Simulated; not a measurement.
# O2LuRb, a composed functional: a self-consistent calculation at fixed positions

Program: an electronic-structure code (development build), plane waves with its own PAW datasets. The cell is a known structure type with other elements put in, then strained and with its atoms displaced. It was generated, and needn't be a real material.

## Input

Lengths are in Å, energies in eV and positions fractional. Keys for the starting density, mixing and convergence are left out.

```yaml
crystal:
  lattice:
    - [1.763613, 3.038609, 0.011205]
    - [-1.758691, 3.035768, 0.012318]
    - [-0.003732, -1.999262, 6.612686]
  atoms:
    - { symbol: O, position: [0.192515, 0.248302, 0.644402] }
    - { symbol: O, position: [0.768782, 0.795587, 0.32718] }
    - { symbol: Lu, position: [0.500398, 0.517793, 0.51179] }
    - { symbol: Rb, position: [0.029438, 0.954864, 0.003729] }
kpoints:
  mp_grid: { grid: [6, 6, 3], shift: [0.0, 0.5, 0.0] }
magnetization:
  spin_polarized: false
scf:
  occupations: { method: gaussian, width: 0.1044 }
  lower_state_search: "off"
hamiltonian:
  pseudopotentials: { kind: paw }
  xc: { exchange: { slater: 0.33, rpbe: 0.67 }, correlation: pbe }
basis:
  ecutwfc: 420
```

## Result

- Free energy: -18989.5854 eV per cell, -4747.3963 eV per atom (its zero depends on the PAW datasets)
- Energy extrapolated to zero smearing: -18989.5854 eV per cell
- Valence electrons: 46
- k-points at the start of the run: 54
- Spin: not polarised

Electrons near each atom are the smooth valence density's integral over a sphere (radii in Å: O 0.95, Lu 1.40, Rb 1.40). The spheres may overlap, only waves up to 11 Å⁻¹ are summed, and the values aren't ionic charges.

| Atom | Electrons |
|---|---|
| O 1 | 5.69 |
| O 2 | 5.60 |
| Lu 3 | 23.05 |
| Rb 4 | 7.50 |

Long-wave Fourier components of the smooth valence density, as its integral over the cell times exp(-iG·r), in electrons:

| h k l | d, Å | Re | Im |
|---|---|---|---|
| 0 0 1 | 6.620 | -21.6 | 0.88 |
| 0 0 2 | 3.310 | 18.6 | -3.61 |
| 1 0 0 | 3.015 | -10.9 | -0.47 |
| 0 1 0 | 3.012 | -11.7 | 2.91 |
| 1 1 -1 | 2.999 | -11.3 | 1.03 |
| 1 0 -1 | 2.912 | 12.3 | 0.28 |
| 1 1 0 | 2.911 | 12.5 | -1.39 |
| 0 1 -1 | 2.908 | 12.7 | 2.40 |
| 1 0 1 | 2.602 | 24.6 | -0.69 |
| 0 1 1 | 2.601 | 24.9 | -2.33 |
| 1 1 -2 | 2.582 | 24.8 | -0.15 |
| 1 1 1 | 2.422 | -5.57 | 3.49 |
| 1 0 -2 | 2.415 | -5.93 | -2.92 |
| 0 1 -2 | 2.412 | -6.10 | -1.58 |

This state isn't known to be the ground state.
